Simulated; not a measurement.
# Cu2Si2Sr, PBE: a self-consistent calculation at fixed positions

Program: an electronic-structure code (development build), plane waves with its own PAW datasets. The cell matches entry 7222656 of the Crystallography Open Database, at 1.016 times its volume per atom.

## Input

Lengths are in Å, energies in eV and positions fractional. Keys for the starting density, mixing and convergence are left out.

```yaml
crystal:
  lattice:
    - [0.0, 4.2218, 0.0]
    - [4.2218, 0.0, 0.0]
    - [2.1109, 2.1109, -5.025952]
  atoms:
    - { symbol: Cu, position: [0.75, 0.25, 0.5] }
    - { symbol: Cu, position: [0.25, 0.75, 0.5] }
    - { symbol: Si, position: [0.379, 0.379, 0.242] }
    - { symbol: Si, position: [0.621, 0.621, 0.758] }
    - { symbol: Sr, position: [0.0, 0.0, 0.0] }
kpoints:
  mp_grid: { grid: [5, 5, 4], shift: [0.0, 0.0, 0.0] }
magnetization:
  spin_polarized: false
scf:
  occupations: { method: fermi_dirac }
  lower_state_search: "off"
hamiltonian:
  pseudopotentials: { kind: paw }
  xc: pbe
basis:
  ecutwfc: 420
```

## Result

- Free energy: -18067.9730 eV per cell, -3613.5946 eV per atom (its zero depends on the PAW datasets)
- Energy extrapolated to zero smearing: -18067.9383 eV per cell
- Valence electrons: 56
- k-points at the start of the run: 33
- Spin: not polarised

Electrons near each atom are the smooth valence density's integral over a sphere (radii in Å: Cu 1.40, Si 1.40, Sr 1.40). The spheres may overlap, only waves up to 11 Å⁻¹ are summed, and the values aren't ionic charges.

| Atom | Electrons |
|---|---|
| Cu 1 | 18.63 |
| Cu 2 | 18.63 |
| Si 3 | 3.49 |
| Si 4 | 3.49 |
| Sr 5 | 8.10 |

Long-wave Fourier components of the smooth valence density, as its integral over the cell times exp(-iG·r), in electrons:

| h k l | d, Å | Re | Im |
|---|---|---|---|
| 0 0 1 | 5.026 | -26.7 | 0.00 |
| 0 1 0 | 3.892 | 3.28 | 0.00 |
| 0 1 1 | 3.892 | 3.29 | 0.00 |
| 1 0 0 | 3.892 | 3.28 | 0.00 |
| 1 0 1 | 3.892 | 3.29 | 0.00 |
| 1 1 1 | 2.985 | -22.4 | 0.00 |
| 1 -1 0 | 2.985 | -22.4 | 0.00 |
| 0 1 2 | 2.624 | 4.71 | 0.00 |
| 0 1 -1 | 2.624 | 4.71 | 0.00 |
| 1 0 2 | 2.624 | 4.71 | 0.00 |
| 1 0 -1 | 2.624 | 4.71 | 0.00 |
| 1 1 0 | 2.567 | 30.7 | 0.00 |
| 1 1 2 | 2.567 | 30.7 | 0.00 |
| 1 -1 1 | 2.567 | 30.7 | 0.00 |

This state isn't known to be the ground state.
